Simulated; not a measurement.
# ErNiSb, a composed functional: a self-consistent calculation at fixed positions

Program: an electronic-structure code (development build), plane waves with its own PAW datasets. The cell matches entry 1524278 of the Crystallography Open Database, at 1.023 times its volume per atom.

## Input

Lengths are in Å, energies in eV and positions fractional. Keys for the starting density, mixing and convergence are left out.

```yaml
crystal:
  lattice:
    - [0.0, 3.159259, 3.159259]
    - [3.159259, 0.0, 3.159259]
    - [3.159259, 3.159259, 0.0]
  atoms:
    - { symbol: Er, position: [0.5, 0.5, 0.5] }
    - { symbol: Ni, position: [0.25, 0.25, 0.25] }
    - { symbol: Sb, position: [0.0, 0.0, 0.0] }
kpoints:
  mp_grid: { grid: [3, 3, 3], shift: [0, 0, 0] }
magnetization:
  spin_polarized: false
scf:
  occupations: { method: gaussian, width: 0.1063 }
hamiltonian:
  pseudopotentials: { kind: paw }
  xc:
    exchange: pbe
    correlation: pbe
    exx: { coeff: 0.334, omega: 0.282 }
basis:
  ecutwfc: 420
```

## Result

The hybrid ran on the mesh above. Its free energy and density were then corrected to a 5×5×5 mesh, by adding the change that a PBE run showed between the two meshes.

- Free energy: -24413.0011 eV per cell, -8137.6670 eV per atom (its zero depends on the PAW datasets)
- Valence electrons: 55
- Spin: not polarised

Electrons near each atom are the smooth valence density's integral over a sphere (radii in Å: Er 1.40, Ni 1.38, Sb 1.40). The spheres may overlap, only waves up to 11 Å⁻¹ are summed, and the values aren't ionic charges.

| Atom | Electrons |
|---|---|
| Er 1 | 20.17 |
| Ni 2 | 17.80 |
| Sb 3 | 13.26 |

Long-wave Fourier components of the smooth valence density, as its integral over the cell times exp(-iG·r), in electrons:

| h k l | d, Å | Re | Im |
|---|---|---|---|
| 0 1 0 | 3.648 | -6.03 | -14.9 |
| 1 0 0 | 3.648 | -6.03 | -14.9 |
| 0 0 1 | 3.648 | -6.03 | -14.9 |
| 1 1 1 | 3.648 | -6.03 | 14.9 |
| 0 1 1 | 3.159 | 10.3 | 0.00 |
| 1 0 1 | 3.159 | 10.3 | 0.00 |
| 1 1 0 | 3.159 | 10.3 | 0.00 |
| 1 -1 0 | 2.234 | 29.7 | 0.00 |
| 0 1 -1 | 2.234 | 29.7 | 0.00 |
| 1 0 -1 | 2.234 | 29.7 | 0.00 |
| 1 2 1 | 2.234 | 29.7 | 0.00 |
| 2 1 1 | 2.234 | 29.7 | 0.00 |
| 1 1 2 | 2.234 | 29.7 | 0.00 |
| 0 1 2 | 1.905 | -4.30 | 10.1 |

A later search on this cell and these settings reached a state 183 meV per atom lower, so the state above isn't the ground state.
